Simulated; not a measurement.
# GdCo3B, a composed functional: a self-consistent calculation at fixed positions

Program: an electronic-structure code (development build), plane waves with its own PAW datasets. The cell is a known structure type with other elements put in, at an estimated volume. It was generated, and needn't be a real material.

## Input

Lengths are in Å, energies in eV and positions fractional. Keys for the starting density, mixing and convergence are left out.

```yaml
crystal:
  lattice:
    - [3.92759311, 0.0, 0.0]
    - [0.0, 3.92759311, 0.0]
    - [0.0, 0.0, 3.92759311]
  atoms:
    - { symbol: Gd, position: [0.0, 0.0, 0.0], spin: 7.0 }
    - { symbol: Co, position: [0.0, 0.5, 0.5], spin: 3.0 }
    - { symbol: Co, position: [0.5, 0.0, 0.5], spin: 3.0 }
    - { symbol: Co, position: [0.5, 0.5, 0.0], spin: 3.0 }
    - { symbol: B, position: [0.5, 0.5, 0.5] }
kpoints:
  mp_grid: { grid: [5, 5, 5], shift: [0, 0, 0] }
magnetization:
  spin_polarized: true
scf:
  occupations: { method: gaussian, width: 0.2119 }
hamiltonian:
  pseudopotentials: { kind: paw }
  xc: { preset: r2scan0, exx: 0.215 }
basis:
  ecutwfc: 500
```

## Result

- Free energy: -24888.7933 eV per cell, -4977.7587 eV per atom (its zero depends on the PAW datasets)
- Energy extrapolated to zero smearing: -24888.7918 eV per cell
- Valence electrons: 72
- k-points at the start of the run: 10
- Spin: collinear
- Total spin moment of the cell: about 2.2 μB

Electrons near each atom are the smooth valence density's integral over a sphere (radii in Å: Gd 1.40, Co 1.39, B 1.15). The spheres may overlap, only waves up to 11 Å⁻¹ are summed, and the values aren't ionic charges. The spin moments are the program's own, from other spheres that don't overlap.

| Atom | Electrons | Spin moment, μB |
|---|---|---|
| Gd 1 | 15.97 | 7.31 |
| Co 2 | 17.08 | -1.94 |
| Co 3 | 17.09 | -1.93 |
| Co 4 | 17.10 | -1.91 |
| B 5 | 3.55 | -0.06 |

Long-wave Fourier components of the smooth valence density, as its integral over the cell times exp(-iG·r), in electrons:

| h k l | d, Å | Re | Im |
|---|---|---|---|
| 0 0 1 | 3.928 | -3.38 | 0.00 |
| 0 1 0 | 3.928 | -3.40 | 0.00 |
| 1 0 0 | 3.928 | -3.42 | 0.00 |
| 0 1 1 | 2.777 | -1.10 | 0.00 |
| 0 1 -1 | 2.777 | -1.10 | 0.00 |
| 1 0 1 | 2.777 | -1.11 | 0.00 |
| 1 0 -1 | 2.777 | -1.11 | 0.00 |
| 1 1 0 | 2.777 | -1.10 | 0.00 |
| 1 -1 0 | 2.777 | -1.10 | 0.00 |
| 1 1 1 | 2.268 | 38.6 | 0.00 |
| 1 1 -1 | 2.268 | 38.6 | 0.00 |
| 1 -1 1 | 2.268 | 38.6 | 0.00 |
| 1 -1 -1 | 2.268 | 38.6 | 0.00 |
| 0 0 2 | 1.964 | 34.8 | 0.00 |

This state isn't known to be the ground state.
